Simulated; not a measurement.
# O3LaV, PBE +U: a self-consistent calculation at fixed positions

Program: an electronic-structure code (development build), plane waves with its own PAW datasets. The cell is strained, with displaced atoms. It was generated, and needn't be a real material.

## Input

Lengths are in Å, energies in eV and positions fractional. Keys for the starting density, mixing and convergence are left out.

```yaml
crystal:
  lattice:
    - [3.937278, 0.04488, -0.175727]
    - [0.04488, 3.936176, -0.040191]
    - [-0.175727, -0.040191, 4.019789]
  atoms:
    - { symbol: O, position: [0.549482, 0.425235, 0.947219] }
    - { symbol: O, position: [0.03196, 0.517615, 0.481772] }
    - { symbol: O, position: [0.471631, 0.966902, 0.511842] }
    - { symbol: La, position: [0.068865, 0.009842, 0.012345] }
    - { symbol: V, position: [0.478378, 0.545945, 0.516967] }
kpoints:
  mp_grid: { grid: [5, 5, 5], shift: [0.0, 0.0, 0.5] }
magnetization:
  spin_polarized: true
scf:
  occupations: { method: cold, width: 0.0104 }
hamiltonian:
  pseudopotentials: { kind: paw }
  xc: pbe
  hubbard:
    projectors: all-electron-ortho-atomic
    sites: [{ species: V, l: d, u_eff: 2.94 }]
basis:
  ecutwfc: 420
```

## Result

- Free energy: -10867.3494 eV per cell, -2173.4699 eV per atom (its zero depends on the PAW datasets)
- Energy extrapolated to zero smearing: -10867.3494 eV per cell
- Valence electrons: 42
- k-points at the start of the run: 63
- Spin: collinear
- Total spin moment of the cell: about 2.0 μB

Electrons near each atom are the smooth valence density's integral over a sphere (radii in Å: O 0.95, La 1.40, V 1.40). The spheres may overlap, only waves up to 11 Å⁻¹ are summed, and the values aren't ionic charges. The spin moments are the program's own, from other spheres that don't overlap.

| Atom | Electrons | Spin moment, μB |
|---|---|---|
| O 1 | 5.74 | 0.00 |
| O 2 | 5.77 | 0.01 |
| O 3 | 5.87 | 0.00 |
| La 4 | 8.17 | 0.08 |
| V 5 | 14.17 | 1.16 |

Eigenvalues of the Hubbard occupation matrices (spin up; spin down):

- V 5 3d: 0.18 0.27 0.30 0.91 0.95; 0.10 0.12 0.14 0.22 0.26

Long-wave Fourier components of the smooth valence density, as the integral over the cell of the density times exp(-iG·r), in electrons:

| h k l | d, Å | Re | Im |
|---|---|---|---|
| 0 0 1 | 4.007 | -9.24 | 2.06 |
| 0 1 0 | 3.935 | -8.26 | 1.71 |
| 1 0 0 | 3.925 | -9.27 | -4.15 |
| 1 0 -1 | 2.936 | 8.12 | 5.85 |
| 0 1 -1 | 2.834 | 7.23 | -4.24 |
| 1 1 0 | 2.809 | 7.12 | -2.56 |
| 0 1 1 | 2.782 | 7.78 | -7.22 |
| 1 -1 0 | 2.749 | 4.82 | -0.53 |
| 1 0 1 | 2.689 | 6.25 | -0.66 |
| 1 1 -1 | 2.388 | 5.91 | -1.24 |
| 1 -1 -1 | 2.320 | 5.30 | -8.03 |
| 1 1 1 | 2.222 | 5.32 | 2.62 |
| 1 -1 1 | 2.218 | 5.80 | -4.76 |
| 0 0 2 | 2.004 | 15.4 | 0.72 |

This state isn't known to be the ground state.
